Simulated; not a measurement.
# Mn3Au3Sb3, a composed functional: a self-consistent calculation at fixed positions

Program: an electronic-structure code (development build), plane waves with its own PAW datasets. The cell is a slab in vacuum. It was generated, and needn't be a real material.

## Input

Lengths are in Å, energies in eV and positions fractional. Keys for the starting density, mixing and convergence are left out.

```yaml
crystal:
  lattice:
    - [4.439035, 0.0, 0.0]
    - [2.349195, 3.972304, 0.0]
    - [0.0, 0.0, 26.97718605]
  atoms:
    - { symbol: Mn, position: [0.546954, 0.55077, 0.31508105] }
    - { symbol: Mn, position: [0.874497, 0.866072, 0.4484052] }
    - { symbol: Mn, position: [0.228481, 0.154735, 0.58098569] }
    - { symbol: Au, position: [0.552808, 0.51325, 0.41391553] }
    - { symbol: Au, position: [0.868095, 0.824016, 0.54459613] }
    - { symbol: Au, position: [0.210362, 0.150073, 0.68491895] }
    - { symbol: Sb, position: [0.238926, 0.172512, 0.38276927] }
    - { symbol: Sb, position: [0.501659, 0.521304, 0.52160214] }
    - { symbol: Sb, position: [0.836124, 0.838366, 0.65102842] }
kpoints:
  mp_grid: { grid: [5, 5, 1], shift: [0.0, 0.5, 0.0] }
magnetization:
  spin_polarized: false
scf:
  occupations: { method: cold, width: 0.0182 }
  lower_state_search: "off"
hamiltonian:
  pseudopotentials: { kind: paw }
  xc: { exchange: rpbe, correlation: pbe }
efield:
  axis: 3
  dipole_correction: true
basis:
  ecutwfc: 420
```

## Result

- Free energy: -70669.5982 eV per cell, -7852.1776 eV per atom (its zero depends on the PAW datasets)
- Energy extrapolated to zero smearing: -70669.5977 eV per cell
- Valence electrons: 147
- k-points at the start of the run: 13
- Spin: not polarised

Electrons near each atom are the smooth valence density's integral over a sphere (radii in Å: Mn 1.40, Au 1.40, Sb 1.40). The spheres may overlap, only waves up to 11 Å⁻¹ are summed, and the values aren't ionic charges.

| Atom | Electrons |
|---|---|
| Mn 1 | 13.84 |
| Mn 2 | 14.15 |
| Mn 3 | 14.14 |
| Au 4 | 18.00 |
| Au 5 | 18.10 |
| Au 6 | 17.83 |
| Sb 7 | 13.05 |
| Sb 8 | 13.16 |
| Sb 9 | 13.05 |

Long-wave Fourier components of the smooth valence density, as its integral over the cell times exp(-iG·r), in electrons:

| h k l | d, Å | Re | Im |
|---|---|---|---|
| 0 0 1 | 26.977 | -109 | 5.77 |
| 0 0 2 | 13.489 | 31.8 | -3.08 |
| 0 0 3 | 8.992 | 19.5 | -4.98 |
| 0 0 4 | 6.744 | -18.8 | 6.85 |
| 0 0 5 | 5.395 | -2.04 | 3.82 |
| 0 0 6 | 4.496 | 1.88 | -20.7 |
| 0 1 0 | 3.972 | 4.09 | 6.20 |
| 0 1 1 | 3.930 | 1.96 | 17.8 |
| 0 1 -1 | 3.930 | -7.43 | -37.0 |
| 1 1 0 | 3.929 | -4.45 | -3.93 |
| 1 1 1 | 3.888 | -5.47 | -30.4 |
| 1 1 -1 | 3.888 | 7.44 | 20.7 |
| 0 0 7 | 3.854 | 21.2 | 31.3 |
| 1 0 0 | 3.821 | -6.02 | -0.06 |

This state isn't known to be the ground state.
